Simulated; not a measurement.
# SrTiN3, HSE06: a self-consistent calculation at fixed positions

Program: an electronic-structure code (development build), plane waves with its own PAW datasets. The cell is a known structure type with other elements put in, at an estimated volume. It was generated, and needn't be a real material.

## Input

Lengths are in Å, energies in eV and positions fractional. Keys for the starting density, mixing and convergence are left out.

```yaml
crystal:
  lattice:
    - [3.831251, 0.0, 0.0]
    - [0.0, 3.831251, 0.0]
    - [0.0, 0.0, 3.831251]
  atoms:
    - { symbol: Sr, position: [0.0, 0.0, 0.0] }
    - { symbol: Ti, position: [0.5, 0.5, 0.5] }
    - { symbol: "N", position: [0.0, 0.5, 0.5] }
    - { symbol: "N", position: [0.5, 0.0, 0.5] }
    - { symbol: "N", position: [0.5, 0.5, 0.0] }
kpoints:
  mp_grid: { grid: [3, 3, 3], shift: [0, 0, 0] }
magnetization:
  spin_polarized: false
scf:
  occupations: { method: methfessel_paxton, width: 0.0245 }
hamiltonian:
  pseudopotentials: { kind: paw }
  xc: hse06
basis:
  ecutwfc: 420
```

## Result

The hybrid ran on the mesh above. Its free energy and density were then corrected to a 5×5×5 mesh, by adding the change that a PBE run showed between the two meshes.

- Free energy: -7197.3984 eV per cell, -1439.4797 eV per atom (its zero depends on the PAW datasets)
- Valence electrons: 37
- k-points at the start of the run: 4
- Spin: not polarised

Electrons near each atom are the smooth valence density's integral over a sphere (radii in Å: Sr 1.40, Ti 1.40, N 1.02). The spheres may overlap, only waves up to 11 Å⁻¹ are summed, and the values aren't ionic charges.

| Atom | Electrons |
|---|---|
| Sr 1 | 8.19 |
| Ti 2 | 12.79 |
| N 3 | 4.83 |
| N 4 | 4.83 |
| N 5 | 4.83 |

Long-wave Fourier components of the smooth valence density, as its integral over the cell times exp(-iG·r), in electrons:

| h k l | d, Å | Re | Im |
|---|---|---|---|
| 0 0 1 | 3.831 | -6.54 | 0.00 |
| 0 1 0 | 3.831 | -6.54 | 0.00 |
| 1 0 0 | 3.831 | -6.54 | 0.00 |
| 0 1 1 | 2.709 | 7.63 | 0.00 |
| 0 1 -1 | 2.709 | 7.63 | 0.00 |
| 1 0 1 | 2.709 | 7.63 | 0.00 |
| 1 0 -1 | 2.709 | 7.63 | 0.00 |
| 1 1 0 | 2.709 | 7.63 | 0.00 |
| 1 -1 0 | 2.709 | 7.63 | 0.00 |
| 1 1 1 | 2.212 | 4.73 | 0.00 |
| 1 1 -1 | 2.212 | 4.73 | 0.00 |
| 1 -1 1 | 2.212 | 4.73 | 0.00 |
| 1 -1 -1 | 2.212 | 4.73 | 0.00 |
| 0 0 2 | 1.916 | 12.2 | 0.00 |

This state isn't known to be the ground state.
